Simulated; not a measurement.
# Os4W, PBE: a self-consistent calculation at fixed positions

Program: an electronic-structure code (development build), plane waves with its own PAW datasets. The cell is a known structure type with other elements put in, at an estimated volume. It was generated, and needn't be a real material.

## Input

Lengths are in Å, energies in eV and positions fractional. Keys for the starting density, mixing and convergence are left out.

```yaml
crystal:
  lattice:
    - [0.0, 0.0, 3.815526]
    - [3.076691, -3.076691, 1.907763]
    - [3.076691, 3.076691, -1.907763]
  atoms:
    - { symbol: Os, position: [0.4, 0.8, 0.6] }
    - { symbol: Os, position: [0.2, 0.4, 0.8] }
    - { symbol: Os, position: [0.6, 0.2, 0.4] }
    - { symbol: Os, position: [0.8, 0.6, 0.2] }
    - { symbol: W, position: [0.0, 0.0, 0.0] }
kpoints:
  mp_grid: { grid: [6, 4, 4], shift: [0.5, 0.0, 0.0] }
magnetization:
  spin_polarized: false
scf:
  occupations: { method: cold, width: 0.0145 }
  lower_state_search: "off"
hamiltonian:
  pseudopotentials: { kind: paw }
  xc: pbe
basis:
  ecutwfc: 420
```

## Result

- Free energy: -55922.5195 eV per cell, -11184.5039 eV per atom (its zero depends on the PAW datasets)
- Energy extrapolated to zero smearing: -55922.5194 eV per cell
- Valence electrons: 78
- k-points at the start of the run: 48
- Spin: not polarised

Electrons near each atom are the smooth valence density's integral over a sphere (radii in Å: Os 1.40, W 1.40). The spheres may overlap, only waves up to 11 Å⁻¹ are summed, and the values aren't ionic charges.

| Atom | Electrons |
|---|---|
| Os 1 | 15.15 |
| Os 2 | 15.15 |
| Os 3 | 15.15 |
| Os 4 | 15.15 |
| W 5 | 12.76 |

Long-wave Fourier components of the smooth valence density, as its integral over the cell times exp(-iG·r), in electrons:

| h k l | d, Å | Re | Im |
|---|---|---|---|
| 0 0 1 | 4.351 | -1.94 | 0.00 |
| 0 1 0 | 4.351 | -1.94 | 0.00 |
| 1 0 0 | 3.243 | -1.79 | 0.00 |
| 1 0 -1 | 3.243 | -1.80 | 0.00 |
| 1 1 0 | 3.243 | -1.79 | 0.00 |
| 1 1 -1 | 3.243 | -1.80 | 0.00 |
| 0 1 1 | 3.077 | -1.80 | 0.00 |
| 0 1 -1 | 3.077 | -1.80 | 0.00 |
| 1 0 1 | 2.232 | 29.2 | 0.00 |
| 1 0 -2 | 2.232 | -1.39 | 0.00 |
| 1 1 1 | 2.232 | -1.39 | 0.00 |
| 1 1 -2 | 2.232 | 29.3 | 0.00 |
| 1 2 0 | 2.232 | 29.2 | 0.00 |
| 1 2 -1 | 2.232 | -1.40 | 0.00 |

This state isn't known to be the ground state.
